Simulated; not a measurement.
# Zn4O4, PBE: a self-consistent calculation at fixed positions

Program: an electronic-structure code (development build), plane waves with its own PAW datasets. The cell is strained, with displaced atoms. It was generated, and needn't be a real material.

## Input

Lengths are in Å, energies in eV and positions fractional. Keys for the starting density, mixing and convergence are left out.

```yaml
crystal:
  lattice:
    - [4.962318, 2.863855, 0.002592]
    - [-1.654037, 2.863736, -0.007632]
    - [0.008182, -0.009381, 5.311015]
  atoms:
    - { symbol: Zn, position: [0.156532, 0.561834, 0.034908] }
    - { symbol: Zn, position: [0.668889, 0.944072, 0.96882] }
    - { symbol: Zn, position: [0.348094, 0.979375, 0.538671] }
    - { symbol: Zn, position: [0.817797, 0.449275, 0.532693] }
    - { symbol: O, position: [0.153276, 0.556004, 0.377105] }
    - { symbol: O, position: [0.667457, 0.002301, 0.344984] }
    - { symbol: O, position: [0.352521, 0.02016, 0.875065] }
    - { symbol: O, position: [0.844497, 0.499856, 0.930071] }
kpoints:
  mp_grid: { grid: [3, 5, 4], shift: [0.5, 0.0, 0.0] }
magnetization:
  spin_polarized: false
scf:
  occupations: { method: fermi_dirac }
  lower_state_search: "off"
hamiltonian:
  pseudopotentials: { kind: paw }
  xc: pbe
basis:
  ecutwfc: 420
```

## Result

- Free energy: -15545.7432 eV per cell, -1943.2179 eV per atom (its zero depends on the PAW datasets)
- Energy extrapolated to zero smearing: -15545.7430 eV per cell
- Valence electrons: 72
- k-points at the start of the run: 31
- Spin: not polarised

Electrons near each atom are the smooth valence density's integral over a sphere (radii in Å: Zn 1.40, O 0.95). The spheres may overlap, only waves up to 11 Å⁻¹ are summed, and the values aren't ionic charges.

| Atom | Electrons |
|---|---|
| Zn 1 | 11.91 |
| Zn 2 | 12.11 |
| Zn 3 | 11.80 |
| Zn 4 | 11.30 |
| O 5 | 5.67 |
| O 6 | 5.62 |
| O 7 | 5.72 |
| O 8 | 5.74 |

Long-wave Fourier components of the smooth valence density, as its integral over the cell times exp(-iG·r), in electrons:

| h k l | d, Å | Re | Im |
|---|---|---|---|
| 1 0 0 | 5.729 | -0.86 | 1.85 |
| 0 0 1 | 5.311 | 1.88 | 2.12 |
| 1 0 1 | 3.897 | 0.43 | -2.51 |
| 1 0 -1 | 3.893 | 3.16 | 4.40 |
| 0 1 0 | 3.307 | 0.74 | 5.72 |
| 2 0 0 | 2.865 | -22.2 | -0.24 |
| 1 -1 0 | 2.865 | -29.6 | -0.52 |
| 1 1 0 | 2.864 | -21.3 | -0.70 |
| 0 1 -1 | 2.813 | -2.29 | 1.84 |
| 0 1 1 | 2.801 | 1.21 | 9.70 |
| 0 0 2 | 2.655 | 29.7 | 8.18 |
| 1 -1 1 | 2.526 | 12.9 | 13.9 |
| 1 1 -1 | 2.524 | -17.8 | 18.9 |
| 2 0 1 | 2.522 | -12.2 | -15.8 |

This state isn't known to be the ground state.
